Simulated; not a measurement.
# Ho10Sn6, LDA: a self-consistent calculation at fixed positions

Program: an electronic-structure code (development build), plane waves with its own PAW datasets. The cell matches entry 2310217 of the Crystallography Open Database, at 1.021 times its volume per atom.

## Input

Lengths are in Å, energies in eV and positions fractional. Keys for the starting density, mixing and convergence are left out.

```yaml
crystal:
  lattice:
    - [8.90957491, 0.0, 0.0]
    - [-4.45478746, 7.71592149, 0.0]
    - [0.0, 0.0, 6.50367749]
  atoms:
    - { symbol: Ho, position: [0.3333, 0.6667, 0.0] }
    - { symbol: Ho, position: [0.6666, 0.3333, 0.5] }
    - { symbol: Ho, position: [0.6667, 0.3333, 0.0] }
    - { symbol: Ho, position: [0.3334, 0.6667, 0.5] }
    - { symbol: Ho, position: [0.234, 0.0, 0.25] }
    - { symbol: Ho, position: [0.234, 0.234, 0.75] }
    - { symbol: Ho, position: [0.0, 0.234, 0.25] }
    - { symbol: Ho, position: [0.766, 0.0, 0.75] }
    - { symbol: Ho, position: [0.766, 0.766, 0.25] }
    - { symbol: Ho, position: [0.0, 0.766, 0.75] }
    - { symbol: Sn, position: [0.605, 0.0, 0.25] }
    - { symbol: Sn, position: [0.605, 0.605, 0.75] }
    - { symbol: Sn, position: [0.0, 0.605, 0.25] }
    - { symbol: Sn, position: [0.395, 0.0, 0.75] }
    - { symbol: Sn, position: [0.395, 0.395, 0.25] }
    - { symbol: Sn, position: [0.0, 0.395, 0.75] }
kpoints:
  mp_grid: { grid: [3, 3, 3], shift: [0.0, 0.0, 0.0] }
magnetization:
  spin_polarized: false
scf:
  occupations: { method: gaussian, width: 0.0141 }
  lower_state_search: "off"
hamiltonian:
  pseudopotentials: { kind: paw }
  xc: lda
basis:
  ecutwfc: 420
```

## Result

- Free energy: -146260.6408 eV per cell, -9141.2901 eV per atom (its zero depends on the PAW datasets)
- Energy extrapolated to zero smearing: -146260.5983 eV per cell
- Valence electrons: 294
- k-points at the start of the run: 10
- Spin: not polarised

Electrons near each atom are the smooth valence density's integral over a sphere (radii in Å: Ho 1.40, Sn 1.40). The spheres may overlap, only waves up to 11 Å⁻¹ are summed, and the values aren't ionic charges.

| Atom | Electrons |
|---|---|
| Ho 1 | 19.01 |
| Ho 2 | 19.01 |
| Ho 3 | 19.01 |
| Ho 4 | 19.01 |
| Ho 5 | 18.94 |
| Ho 6 | 18.94 |
| Ho 7 | 18.94 |
| Ho 8 | 18.94 |
| Ho 9 | 18.94 |
| Ho 10 | 18.94 |
| Sn 11 | 12.43 |
| Sn 12 | 12.43 |
| Sn 13 | 12.43 |
| Sn 14 | 12.43 |
| Sn 15 | 12.43 |
| Sn 16 | 12.43 |

Long-wave Fourier components of the smooth valence density, as its integral over the cell times exp(-iG·r), in electrons:

| h k l | d, Å | Re | Im |
|---|---|---|---|
| 0 1 0 | 7.716 | -7.08 | 0.00 |
| 1 0 0 | 7.716 | -7.10 | 0.00 |
| 1 -1 0 | 7.716 | -7.10 | 0.00 |
| 1 1 0 | 4.455 | 12.3 | 0.00 |
| 1 -2 0 | 4.455 | 12.3 | 0.00 |
| 2 -1 0 | 4.455 | 12.3 | 0.00 |
| 0 2 0 | 3.858 | -32.1 | 0.00 |
| 2 0 0 | 3.858 | -32.0 | 0.00 |
| 2 -2 0 | 3.858 | -32.0 | 0.00 |
| 1 1 1 | 3.675 | -12.7 | 0.00 |
| 1 1 -1 | 3.675 | 12.7 | 0.00 |
| 1 -2 1 | 3.675 | -12.7 | 0.00 |
| 1 -2 -1 | 3.675 | 12.7 | 0.00 |
| 2 -1 1 | 3.675 | 12.7 | 0.00 |

This state isn't known to be the ground state.
